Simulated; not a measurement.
# Mn2Cl4, a composed functional: a self-consistent calculation at fixed positions

Program: an electronic-structure code (development build), plane waves with its own PAW datasets. The cell is a known structure type with other elements put in, at an estimated volume. It was generated, and needn't be a real material.

## Input

Lengths are in Å, energies in eV and positions fractional. Keys for the starting density, mixing and convergence are left out.

```yaml
crystal:
  lattice:
    - [5.74993913, 0.0, 0.0]
    - [0.0, 5.74993913, 0.0]
    - [0.0, 0.0, 3.75589982]
  atoms:
    - { symbol: Mn, position: [0.0, 0.0, 0.0], spin: 4.5 }
    - { symbol: Mn, position: [0.5, 0.5, 0.5], spin: -4.5 }
    - { symbol: Cl, position: [0.30515, 0.30515, 0.0], spin: 0.0 }
    - { symbol: Cl, position: [0.19485, 0.80515, 0.5], spin: 0.0 }
    - { symbol: Cl, position: [0.69485, 0.69485, 0.0], spin: 0.0 }
    - { symbol: Cl, position: [0.80515, 0.19485, 0.5], spin: 0.0 }
kpoints:
  mp_grid: { grid: [3, 3, 5], shift: [0.5, 0.5, 0.0] }
magnetization:
  spin_polarized: true
scf:
  occupations: { method: fermi_dirac }
hamiltonian:
  pseudopotentials: { kind: paw }
  xc:
    exchange: { pbe: { weight: 1.0, kappa: 1.012, mu: 0.2078 } }
    correlation: { pbesol: 1.0 }
basis:
  ecutwfc: 420
```

## Result

- Free energy: -12133.2373 eV per cell, -2022.2062 eV per atom (its zero depends on the PAW datasets)
- Energy extrapolated to zero smearing: -12133.2372 eV per cell
- Valence electrons: 58
- k-points at the start of the run: 12
- Spin: collinear
- Total spin moment of the cell: about 0.0 μB

Electrons near each atom are the smooth valence density's integral over a sphere (radii in Å: Mn 1.40, Cl 1.28). The spheres may overlap, only waves up to 11 Å⁻¹ are summed, and the values aren't ionic charges. The spin moments are the program's own, from other spheres that don't overlap.

| Atom | Electrons | Spin moment, μB |
|---|---|---|
| Mn 1 | 14.06 | 4.21 |
| Mn 2 | 14.06 | -4.21 |
| Cl 3 | 6.31 | -0.04 |
| Cl 4 | 6.31 | 0.04 |
| Cl 5 | 6.31 | -0.04 |
| Cl 6 | 6.31 | 0.04 |

Long-wave Fourier components of the smooth valence density, as its integral over the cell times exp(-iG·r), in electrons:

| h k l | d, Å | Re | Im |
|---|---|---|---|
| 1 1 0 | 4.066 | 25.9 | 0.00 |
| 1 -1 0 | 4.066 | 25.9 | 0.00 |
| 0 1 1 | 3.144 | 16.0 | 0.00 |
| 0 1 -1 | 3.144 | 16.0 | 0.00 |
| 1 0 1 | 3.144 | 16.0 | 0.00 |
| 1 0 -1 | 3.144 | 16.0 | 0.00 |
| 0 2 0 | 2.875 | 10.1 | 0.00 |
| 2 0 0 | 2.875 | 10.1 | 0.00 |
| 1 1 1 | 2.759 | -11.0 | 0.00 |
| 1 1 -1 | 2.759 | -11.0 | 0.00 |
| 1 -1 1 | 2.759 | 11.0 | 0.00 |
| 1 -1 -1 | 2.759 | 11.0 | 0.00 |
| 1 2 0 | 2.571 | 6.57 | 0.00 |
| 1 -2 0 | 2.571 | -6.57 | 0.00 |

This state isn't known to be the ground state.
